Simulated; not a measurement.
# In3, a composed functional: a self-consistent calculation at fixed positions

Program: an electronic-structure code (development build), plane waves with its own PAW datasets. The cell is a crystal's, with a point defect. It was generated, and needn't be a real material.

## Input

Lengths are in Å, energies in eV and positions fractional. Keys for the starting density, mixing and convergence are left out.

```yaml
crystal:
  lattice:
    - [4.435573, -0.034865, 0.023678]
    - [-0.034865, 4.542735, 0.088255]
    - [0.023678, 0.088255, 4.458898]
  atoms:
    - { symbol: In, position: [0.026821, 0.541334, 0.539791] }
    - { symbol: In, position: [0.453378, 0.096771, 0.584657] }
    - { symbol: In, position: [0.517968, 0.598626, 0.040891] }
kpoints:
  mp_grid: { grid: [4, 4, 4], shift: [0.0, 0.5, 0.0] }
magnetization:
  spin_polarized: false
scf:
  occupations: { method: methfessel_paxton, width: 0.0143 }
  lower_state_search: "off"
hamiltonian:
  pseudopotentials: { kind: paw }
  xc: { exchange: r2scan, correlation: pbesol }
basis:
  ecutwfc: 500
```

## Result

- Free energy: -16861.7702 eV per cell, -5620.5901 eV per atom (its zero depends on the PAW datasets)
- Energy extrapolated to zero smearing: -16861.7702 eV per cell
- Valence electrons: 39
- k-points at the start of the run: 32
- Spin: not polarised

Electrons near each atom are the smooth valence density's integral over a sphere (radii in Å: In 1.40). The spheres may overlap, only waves up to 11 Å⁻¹ are summed, and the values aren't ionic charges.

| Atom | Electrons |
|---|---|
| In 1 | 11.42 |
| In 2 | 11.40 |
| In 3 | 11.39 |

Long-wave Fourier components of the smooth valence density, as its integral over the cell times exp(-iG·r), in electrons:

| h k l | d, Å | Re | Im |
|---|---|---|---|
| 0 1 0 | 4.540 | -9.51 | 2.64 |
| 0 0 1 | 4.456 | -8.48 | 4.92 |
| 1 0 0 | 4.435 | -9.45 | -3.38 |
| 0 1 1 | 3.244 | -1.45 | 9.56 |
| 1 -1 0 | 3.198 | -5.85 | -3.07 |
| 1 0 1 | 3.161 | -6.88 | 4.20 |
| 1 1 0 | 3.147 | -8.73 | 0.42 |
| 1 0 -1 | 3.126 | -10.2 | 4.06 |
| 0 1 -1 | 3.119 | -7.21 | 3.28 |
| 1 -1 -1 | 2.623 | 11.9 | 13.4 |
| 1 1 1 | 2.615 | 13.1 | -14.6 |
| 1 -1 1 | 2.574 | 18.7 | 2.92 |
| 1 1 -1 | 2.529 | 18.2 | -2.66 |
| 0 2 0 | 2.270 | 8.67 | -13.4 |

This state isn't known to be the ground state.
